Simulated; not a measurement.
# Ba3Bi3Na3, PBEsol: a self-consistent calculation at fixed positions

Program: an electronic-structure code (development build), plane waves with its own PAW datasets. The cell is a slab in vacuum. It was generated, and needn't be a real material.

## Input

Lengths are in Å, energies in eV and positions fractional. Keys for the starting density, mixing and convergence are left out.

```yaml
crystal:
  lattice:
    - [8.347152, 0.0, 0.0]
    - [0.062842, 4.874691, 0.0]
    - [0.0, 0.0, 17.774467]
  atoms:
    - { symbol: Ba, position: [0.728774, 0.989587, 0.116686] }
    - { symbol: Ba, position: [0.237695, 0.001489, 0.193654] }
    - { symbol: Ba, position: [0.83247, 0.970062, 0.346257] }
    - { symbol: Bi, position: [0.425974, 0.993772, 0.363838] }
    - { symbol: Na, position: [0.04261, 0.551796, 0.051286] }
    - { symbol: Na, position: [0.208337, 0.540271, 0.357697] }
    - { symbol: Na, position: [0.597444, 0.481352, 0.244785] }
    - { symbol: Bi, position: [0.93979, 0.570339, 0.215573] }
    - { symbol: Bi, position: [0.463835, 0.522003, 0.092106] }
kpoints:
  mp_grid: { grid: [2, 4, 1], shift: [0.0, 0.5, 0.0] }
magnetization:
  spin_polarized: false
scf:
  occupations: { method: fermi_dirac }
  lower_state_search: "off"
hamiltonian:
  pseudopotentials: { kind: paw }
  xc: pbesol
basis:
  ecutwfc: 420
```

## Result

- Free energy: -58744.0169 eV per cell, -6527.1130 eV per atom (its zero depends on the PAW datasets)
- Energy extrapolated to zero smearing: -58743.9538 eV per cell
- Valence electrons: 102
- k-points at the start of the run: 4
- Spin: not polarised

Electrons near each atom are the smooth valence density's integral over a sphere (radii in Å: Ba 1.40, Bi 1.40, Na 1.40). The spheres may overlap, only waves up to 11 Å⁻¹ are summed, and the values aren't ionic charges.

| Atom | Electrons |
|---|---|
| Ba 1 | 7.42 |
| Ba 2 | 7.40 |
| Ba 3 | 7.38 |
| Bi 4 | 12.91 |
| Na 5 | 8.23 |
| Na 6 | 8.31 |
| Na 7 | 8.40 |
| Bi 8 | 13.08 |
| Bi 9 | 12.96 |

Long-wave Fourier components of the smooth valence density, as the integral over the cell of the density times exp(-iG·r), in electrons:

| h k l | d, Å | Re | Im |
|---|---|---|---|
| 0 0 1 | 17.774 | 14.0 | -75.5 |
| 0 0 2 | 8.887 | -21.4 | -8.38 |
| 1 0 0 | 8.347 | -6.40 | -2.71 |
| 1 0 1 | 7.555 | 2.75 | 8.41 |
| 1 0 -1 | 7.555 | 2.80 | 1.24 |
| 1 0 2 | 6.084 | 4.30 | -8.62 |
| 1 0 -2 | 6.084 | -12.2 | -2.14 |
| 0 0 3 | 5.925 | 8.24 | -15.3 |
| 0 1 0 | 4.875 | -14.3 | 12.1 |
| 1 0 3 | 4.831 | -12.6 | 4.52 |
| 1 0 -3 | 4.831 | 5.21 | -20.1 |
| 0 1 1 | 4.701 | -9.96 | 11.5 |
| 0 1 -1 | 4.701 | -27.0 | -5.88 |
| 0 0 4 | 4.444 | -17.4 | -11.7 |

This state isn't known to be the ground state.
